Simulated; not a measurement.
# Sn4Sc2, PBE: a self-consistent calculation at fixed positions

Program: an electronic-structure code (development build), plane waves with its own PAW datasets. The cell is a known structure type with other elements put in, then strained and with its atoms displaced. It was generated, and needn't be a real material.

## Input

Lengths are in Å, energies in eV and positions fractional. Keys for the starting density, mixing and convergence are left out.

```yaml
crystal:
  lattice:
    - [-0.032915, 4.287839, -0.122018]
    - [4.16375, -0.032915, -0.133823]
    - [2.290684, 2.332858, -7.457016]
  atoms:
    - { symbol: Sn, position: [0.391451, 0.402704, 0.175351] }
    - { symbol: Sn, position: [0.159922, 0.648444, 0.695586] }
    - { symbol: Sn, position: [0.337933, 0.849104, 0.311027] }
    - { symbol: Sn, position: [0.570498, 0.548967, 0.79577] }
    - { symbol: Sc, position: [0.015133, 0.95197, 0.029517] }
    - { symbol: Sc, position: [0.742072, 0.243303, 0.535875] }
kpoints:
  mp_grid: { grid: [5, 5, 3], shift: [0.5, 0.0, 0.0] }
magnetization:
  spin_polarized: false
scf:
  occupations: { method: fermi_dirac }
  lower_state_search: "off"
hamiltonian:
  pseudopotentials: { kind: paw }
  xc: pbe
basis:
  ecutwfc: 420
```

## Result

- Free energy: -28360.8777 eV per cell, -4726.8130 eV per atom (its zero depends on the PAW datasets)
- Energy extrapolated to zero smearing: -28360.8284 eV per cell
- Valence electrons: 78
- k-points at the start of the run: 38
- Spin: not polarised

Electrons near each atom are the smooth valence density's integral over a sphere (radii in Å: Sn 1.40, Sc 1.40). The spheres may overlap, only waves up to 11 Å⁻¹ are summed, and the values aren't ionic charges.

| Atom | Electrons |
|---|---|
| Sn 1 | 12.94 |
| Sn 2 | 13.01 |
| Sn 3 | 12.95 |
| Sn 4 | 13.09 |
| Sc 5 | 9.53 |
| Sc 6 | 9.55 |

Long-wave Fourier components of the smooth valence density, as the integral over the cell of the density times exp(-iG·r), in electrons:

| h k l | d, Å | Re | Im |
|---|---|---|---|
| 0 0 1 | 7.309 | 0.41 | 1.41 |
| 1 0 1 | 4.175 | -9.79 | 2.83 |
| 0 1 1 | 4.067 | -5.61 | -12.0 |
| 1 0 0 | 4.048 | -9.50 | -12.1 |
| 0 1 0 | 3.933 | -10.1 | 8.02 |
| 0 0 2 | 3.655 | -14.5 | -7.85 |
| 1 0 2 | 3.312 | 13.2 | 9.47 |
| 0 1 2 | 3.267 | 9.59 | -8.38 |
| 1 0 -1 | 3.129 | 11.5 | -8.85 |
| 0 1 -1 | 3.068 | 5.10 | 13.7 |
| 1 -1 0 | 3.010 | -0.55 | -3.03 |
| 1 1 1 | 2.956 | -1.23 | 6.72 |
| 1 1 2 | 2.825 | 19.5 | -1.93 |
| 1 -1 -1 | 2.789 | 22.0 | -0.26 |

This state isn't known to be the ground state.
